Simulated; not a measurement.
# NdAg2In, a composed functional: a self-consistent calculation at fixed positions

Program: an electronic-structure code (development build), plane waves with its own PAW datasets. The cell matches entry 1509647 of the Crystallography Open Database, at 1.040 times its volume per atom.

## Input

Lengths are in Å, energies in eV and positions fractional. Keys for the starting density, mixing and convergence are left out.

```yaml
crystal:
  lattice:
    - [0.0, 3.56775871, 3.56775871]
    - [3.56775871, 0.0, 3.56775871]
    - [3.56775871, 3.56775871, 0.0]
  atoms:
    - { symbol: Nd, position: [0.5, 0.5, 0.5], spin: 3.0 }
    - { symbol: Ag, position: [0.25, 0.25, 0.25], spin: 0.0 }
    - { symbol: Ag, position: [0.75, 0.75, 0.75], spin: 0.0 }
    - { symbol: In, position: [0.0, 0.0, 0.0], spin: 0.0 }
kpoints:
  mp_grid: { grid: [3, 3, 3], shift: [0, 0, 0] }
magnetization:
  spin_polarized: true
scf:
  occupations: { method: gaussian, width: 0.1326 }
  lower_state_search: full
hamiltonian:
  pseudopotentials: { kind: paw }
  xc:
    exchange: pbe
    correlation: pbe
    exx: { coeff: 0.471, omega: 0.141 }
basis:
  ecutwfc: 420
```

## Result

- Free energy: -28137.2674 eV per cell, -7034.3168 eV per atom (its zero depends on the PAW datasets)
- Energy extrapolated to zero smearing: -28137.2668 eV per cell
- Valence electrons: 65
- Spin: collinear
- Total spin moment of the cell: about 3.5 μB

Electrons near each atom are the smooth valence density's integral over a sphere (radii in Å: Nd 1.40, Ag 1.40, In 1.40). The spheres may overlap, only waves up to 11 Å⁻¹ are summed, and the values aren't ionic charges. The spin moments are the program's own, from other spheres that don't overlap.

| Atom | Electrons | Spin moment, μB |
|---|---|---|
| Nd 1 | 11.38 | 3.12 |
| Ag 2 | 18.12 | 0.03 |
| Ag 3 | 18.12 | 0.03 |
| In 4 | 11.41 | 0.02 |

Long-wave Fourier components of the smooth valence density, as its integral over the cell times exp(-iG·r), in electrons:

| h k l | d, Å | Re | Im |
|---|---|---|---|
| 0 0 1 | 4.120 | 0.65 | 0.00 |
| 0 1 0 | 4.120 | 0.64 | 0.00 |
| 1 0 0 | 4.120 | 0.67 | 0.00 |
| 1 1 1 | 4.120 | 0.67 | 0.00 |
| 0 1 1 | 3.568 | -11.8 | 0.00 |
| 1 0 1 | 3.568 | -11.8 | 0.00 |
| 1 1 0 | 3.568 | -11.8 | 0.00 |
| 1 2 1 | 2.523 | 33.2 | 0.00 |
| 2 1 1 | 2.523 | 33.3 | 0.00 |
| 0 1 -1 | 2.523 | 33.2 | 0.00 |
| 1 0 -1 | 2.523 | 33.2 | 0.00 |
| 1 1 2 | 2.523 | 33.2 | 0.00 |
| 1 -1 0 | 2.523 | 33.2 | 0.00 |
| 0 1 2 | 2.151 | 1.46 | 0.00 |

This state isn't known to be the ground state. An open f shell has many self-consistent states, and a run often ends in a higher one.
